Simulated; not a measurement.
# Y3Ag3Mg3, a composed functional: a self-consistent calculation at fixed positions

Program: an electronic-structure code (development build), plane waves with its own PAW datasets. The cell is strained, with displaced atoms. It was generated, and needn't be a real material.

## Input

Lengths are in Å, energies in eV and positions fractional. Keys for the starting density, mixing and convergence are left out.

```yaml
crystal:
  lattice:
    - [3.704983, 6.541523, -0.034851]
    - [-3.923185, 6.667502, -0.016007]
    - [-0.010179, -0.01586, 4.076225]
  atoms:
    - { symbol: "Y", position: [0.59079, 0.385543, 0.509914] }
    - { symbol: "Y", position: [0.402928, 0.973148, 0.437189] }
    - { symbol: "Y", position: [0.961242, 0.613282, 0.494122] }
    - { symbol: Ag, position: [0.337467, 0.352048, 0.972803] }
    - { symbol: Ag, position: [0.689848, 0.64459, 0.048224] }
    - { symbol: Ag, position: [0.986151, 0.963339, 0.495757] }
    - { symbol: Mg, position: [0.262235, 0.752765, 0.065646] }
    - { symbol: Mg, position: [0.718322, 0.013185, 0.941869] }
    - { symbol: Mg, position: [0.002385, 0.223557, 0.001758] }
kpoints:
  mp_grid: { grid: [2, 2, 3], shift: [0, 0, 0] }
magnetization:
  spin_polarized: false
scf:
  occupations: { method: fermi_dirac, width: 0.1074 }
hamiltonian:
  pseudopotentials: { kind: paw }
  xc:
    exchange: pbe
    correlation: pbe
    exx: [{ coeff: 0.217, omega: 0.64 }, { coeff: 0.098 }]
basis:
  ecutwfc: 420
```

## Result

The hybrid ran on the mesh above. Its free energy and density were then corrected to a 3×3×5 mesh, by adding the change that a PBE run showed between the two meshes.

- Free energy: -40104.4484 eV per cell, -4456.0498 eV per atom (its zero depends on the PAW datasets)
- Valence electrons: 120
- k-points at the start of the run: 8
- Spin: not polarised

Electrons near each atom are the smooth valence density's integral over a sphere (radii in Å: Y 1.40, Ag 1.40, Mg 1.40). The spheres may overlap, only waves up to 11 Å⁻¹ are summed, and the values aren't ionic charges.

| Atom | Electrons |
|---|---|
| Y 1 | 8.81 |
| Y 2 | 8.81 |
| Y 3 | 8.85 |
| Ag 4 | 18.19 |
| Ag 5 | 18.29 |
| Ag 6 | 18.27 |
| Mg 7 | 9.09 |
| Mg 8 | 9.10 |
| Mg 9 | 8.96 |

Long-wave Fourier components of the smooth valence density, as its integral over the cell times exp(-iG·r), in electrons:

| h k l | d, Å | Re | Im |
|---|---|---|---|
| 0 1 0 | 6.700 | 1.82 | 4.63 |
| 1 1 0 | 6.602 | 5.06 | 4.81 |
| 1 0 0 | 6.510 | 2.11 | 4.44 |
| 0 0 1 | 4.076 | 16.8 | -5.32 |
| 1 2 0 | 3.868 | 28.9 | 2.39 |
| 1 -1 0 | 3.812 | 26.5 | -3.66 |
| 2 1 0 | 3.758 | 23.1 | -6.39 |
| 0 1 1 | 3.483 | -8.61 | -4.76 |
| 0 1 -1 | 3.481 | -27.2 | -6.80 |
| 1 1 -1 | 3.481 | -4.05 | -3.63 |
| 1 0 -1 | 3.468 | -15.3 | -3.12 |
| 1 1 1 | 3.456 | -24.7 | -4.16 |
| 1 0 1 | 3.442 | -17.6 | -1.26 |
| 0 2 0 | 3.350 | 4.99 | 4.47 |

This state isn't known to be the ground state.
